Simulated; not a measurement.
# SbO3H6, a composed functional: a self-consistent calculation at fixed positions

Program: an electronic-structure code (development build), plane waves with its own PAW datasets. The system is an isolated atom, molecule or cluster in a periodic box.

## Input

Lengths are in Å, energies in eV and positions fractional. Keys for the starting density, mixing and convergence are left out.

```yaml
crystal:
  lattice:
    - [13.566074, 0.0, 0.0]
    - [0.0, 11.464597, 0.0]
    - [0.0, 0.0, 13.800833]
  atoms:
    - { symbol: Sb, position: [0.527771916, 0.419204353, 0.478299002] }
    - { symbol: O, position: [0.610782336, 0.502608422, 0.400033012] }
    - { symbol: H, position: [0.600662906, 0.587835734, 0.403059085] }
    - { symbol: H, position: [0.651682767, 0.487376449, 0.342392189] }
    - { symbol: O, position: [0.401054861, 0.466629373, 0.47399572] }
    - { symbol: H, position: [0.36745113, 0.546353069, 0.481173] }
    - { symbol: H, position: [0.348317233, 0.412331334, 0.451388311] }
    - { symbol: O, position: [0.569039133, 0.456202839, 0.604676937] }
    - { symbol: H, position: [0.57010695, 0.521940563, 0.621020221] }
    - { symbol: H, position: [0.593279572, 0.412164266, 0.657607811] }
kpoints:
  mp_grid: { grid: [1, 1, 1], shift: [0.0, 0.0, 0.0] }
magnetization:
  spin_polarized: true
scf:
  occupations: { method: cold, width: 0.0204 }
hamiltonian:
  pseudopotentials: { kind: paw }
  xc: { exchange: r2scan, correlation: pbe }
basis:
  ecutwfc: 500
```

## Result

- Free energy: -8288.0282 eV per cell, -828.8028 eV per atom (its zero depends on the PAW datasets)
- Energy extrapolated to zero smearing: -8288.0282 eV per cell
- Valence electrons: 39
- k-points at the start of the run: 1
- Spin: collinear
- Total spin moment of the cell: about -1.0 μB

Electrons near each atom are the smooth valence density's integral over a sphere (radii in Å: Sb 1.40, O 0.95, H 0.66). The spheres may overlap, only waves up to 11 Å⁻¹ are summed, and the values aren't ionic charges. The spin moments are the program's own, from other spheres that don't overlap.

| Atom | Electrons | Spin moment, μB |
|---|---|---|
| Sb 1 | 14.21 | 0.00 |
| O 2 | 6.15 | -0.01 |
| H 3 | 0.98 | -0.01 |
| H 4 | 1.00 | -0.01 |
| O 5 | 6.13 | -0.02 |
| H 6 | 0.89 | -0.02 |
| H 7 | 0.97 | -0.01 |
| O 8 | 6.35 | 0.00 |
| H 9 | 1.66 | 0.00 |
| H 10 | 1.10 | 0.01 |

Long-wave Fourier components of the smooth valence density, as its integral over the cell times exp(-iG·r), in electrons:

| h k l | d, Å | Re | Im |
|---|---|---|---|
| 0 0 1 | 13.801 | -34.2 | -3.25 |
| 1 0 0 | 13.566 | -33.0 | 5.99 |
| 0 1 0 | 11.465 | -34.8 | -9.74 |
| 1 0 1 | 9.675 | 29.7 | -1.95 |
| 1 0 -1 | 9.675 | 28.7 | -5.98 |
| 0 1 1 | 8.819 | 30.7 | 11.9 |
| 0 1 -1 | 8.819 | 30.2 | 6.08 |
| 1 1 0 | 8.757 | 30.3 | 3.43 |
| 1 -1 0 | 8.757 | 28.6 | -14.4 |
| 1 1 1 | 7.394 | -27.3 | -5.71 |
| 1 1 -1 | 7.394 | -25.9 | -3.64 |
| 1 -1 1 | 7.394 | -25.7 | 9.34 |
| 1 -1 -1 | 7.394 | -25.0 | 14.4 |
| 0 0 2 | 6.900 | 22.8 | 6.01 |

This state isn't known to be the ground state.
